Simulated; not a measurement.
# Au8K3, a composed functional: a self-consistent calculation at fixed positions

Program: an electronic-structure code (development build), plane waves with its own PAW datasets. The cell is a crystal's, with a point defect. It was generated, and needn't be a real material.

## Input

Lengths are in Å, energies in eV and positions fractional. Keys for the starting density, mixing and convergence are left out.

```yaml
crystal:
  lattice:
    - [2.789575, 4.816136, -0.027283]
    - [-2.753902, 4.795541, -0.054464]
    - [0.047327, -0.082181, 9.702148]
  atoms:
    - { symbol: Au, position: [0.188054, 0.190628, 0.2502] }
    - { symbol: Au, position: [0.821628, 0.354337, 0.75437] }
    - { symbol: Au, position: [0.649187, 0.184719, 0.243093] }
    - { symbol: Au, position: [0.883226, 0.786693, 0.74543] }
    - { symbol: Au, position: [0.197643, 0.662134, 0.258888] }
    - { symbol: Au, position: [0.317815, 0.886179, 0.750924] }
    - { symbol: Au, position: [0.013156, 0.00097, 0.992881] }
    - { symbol: Au, position: [0.013296, 0.967459, 0.495081] }
    - { symbol: K, position: [0.31566, 0.321112, 0.964794] }
    - { symbol: K, position: [0.687606, 0.653255, 0.44261] }
    - { symbol: K, position: [0.643386, 0.692218, 0.062967] }
kpoints:
  mp_grid: { grid: [4, 4, 2], shift: [0.5, 0.5, 0.5] }
magnetization:
  spin_polarized: false
scf:
  occupations: { method: fermi_dirac, width: 0.0317 }
  lower_state_search: "off"
hamiltonian:
  pseudopotentials: { kind: paw }
  xc: { exchange: r2scan, correlation: pbesol }
basis:
  ecutwfc: 500
```

## Result

- Free energy: -110058.4157 eV per cell, -10005.3105 eV per atom (its zero depends on the PAW datasets)
- Energy extrapolated to zero smearing: -110058.4118 eV per cell
- Valence electrons: 179
- k-points at the start of the run: 16
- Spin: not polarised

Electrons near each atom are the smooth valence density's integral over a sphere (radii in Å: Au 1.40, K 1.40). The spheres may overlap, only waves up to 11 Å⁻¹ are summed, and the values aren't ionic charges.

| Atom | Electrons |
|---|---|
| Au 1 | 17.95 |
| Au 2 | 17.88 |
| Au 3 | 17.96 |
| Au 4 | 17.87 |
| Au 5 | 17.97 |
| Au 6 | 17.87 |
| Au 7 | 17.88 |
| Au 8 | 17.82 |
| K 9 | 7.95 |
| K 10 | 7.90 |
| K 11 | 7.92 |

Long-wave Fourier components of the smooth valence density, as its integral over the cell times exp(-iG·r), in electrons:

| h k l | d, Å | Re | Im |
|---|---|---|---|
| 0 0 1 | 9.701 | 7.80 | -4.02 |
| 0 0 2 | 4.850 | -46.2 | 5.50 |
| 1 0 0 | 4.817 | 35.1 | -3.57 |
| 1 1 0 | 4.805 | 29.7 | -6.41 |
| 0 1 0 | 4.786 | 31.1 | 6.38 |
| 1 1 -1 | 4.335 | -27.3 | 1.40 |
| 0 1 -1 | 4.321 | 21.1 | -14.0 |
| 1 0 1 | 4.315 | -25.1 | 6.41 |
| 1 0 -1 | 4.315 | 15.6 | -17.1 |
| 1 1 1 | 4.277 | 19.9 | 0.01 |
| 0 1 1 | 4.263 | -22.3 | -6.37 |
| 1 1 -2 | 3.443 | 10.5 | -3.66 |
| 0 1 -2 | 3.436 | 10.3 | 8.75 |
| 1 0 2 | 3.418 | 12.9 | 8.38 |

This state isn't known to be the ground state.
